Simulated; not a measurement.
# S2TlNi2, PBE: a self-consistent calculation at fixed positions

Program: an electronic-structure code (development build), plane waves with its own PAW datasets. The cell is a known structure type with other elements put in, then strained and with its atoms displaced. It was generated, and needn't be a real material.

## Input

Lengths are in Å, energies in eV and positions fractional. Keys for the starting density, mixing and convergence are left out.

```yaml
crystal:
  lattice:
    - [-0.045379, 3.874593, -0.019185]
    - [3.640239, -0.045379, 0.110022]
    - [1.607651, 1.947699, -6.48179]
  atoms:
    - { symbol: S, position: [0.408849, 0.344274, 0.257328] }
    - { symbol: S, position: [0.660964, 0.628039, 0.689656] }
    - { symbol: Tl, position: [0.946509, 0.977368, 0.005949] }
    - { symbol: Ni, position: [0.669779, 0.208042, 0.545771] }
    - { symbol: Ni, position: [0.275832, 0.753456, 0.486983] }
kpoints:
  mp_grid: { grid: [5, 5, 3], shift: [0.5, 0.5, 0.5] }
magnetization:
  spin_polarized: false
scf:
  occupations: { method: fermi_dirac, width: 0.0625 }
  lower_state_search: "off"
hamiltonian:
  pseudopotentials: { kind: paw }
  xc: pbe
basis:
  ecutwfc: 420
```

## Result

- Free energy: -24928.5350 eV per cell, -4985.7070 eV per atom (its zero depends on the PAW datasets)
- Energy extrapolated to zero smearing: -24928.4951 eV per cell
- Valence electrons: 61
- k-points at the start of the run: 38
- Spin: not polarised

Electrons near each atom are the smooth valence density's integral over a sphere (radii in Å: S 1.32, Tl 1.40, Ni 1.38). The spheres may overlap, only waves up to 11 Å⁻¹ are summed, and the values aren't ionic charges.

| Atom | Electrons |
|---|---|
| S 1 | 5.29 |
| S 2 | 5.73 |
| Tl 3 | 11.18 |
| Ni 4 | 18.12 |
| Ni 5 | 17.73 |

Long-wave Fourier components of the smooth valence density, as its integral over the cell times exp(-iG·r), in electrons:

| h k l | d, Å | Re | Im |
|---|---|---|---|
| 0 0 1 | 6.518 | -23.9 | 2.61 |
| 1 0 1 | 3.722 | 8.59 | 2.97 |
| 1 0 0 | 3.704 | -6.44 | 2.12 |
| 0 1 0 | 3.556 | 7.96 | 1.24 |
| 0 1 1 | 3.449 | 5.15 | -0.11 |
| 0 0 2 | 3.259 | 28.1 | -7.74 |
| 1 0 2 | 2.905 | 11.9 | 2.21 |
| 1 0 -1 | 2.879 | 22.6 | 4.46 |
| 0 1 -1 | 2.873 | 2.37 | -1.08 |
| 0 1 2 | 2.710 | 3.75 | 2.48 |
| 1 -1 0 | 2.683 | -15.2 | -1.37 |
| 1 1 1 | 2.620 | -14.5 | -1.88 |
| 1 -1 1 | 2.525 | 29.2 | -0.26 |
| 1 1 0 | 2.462 | 25.2 | 8.72 |

This state isn't known to be the ground state.
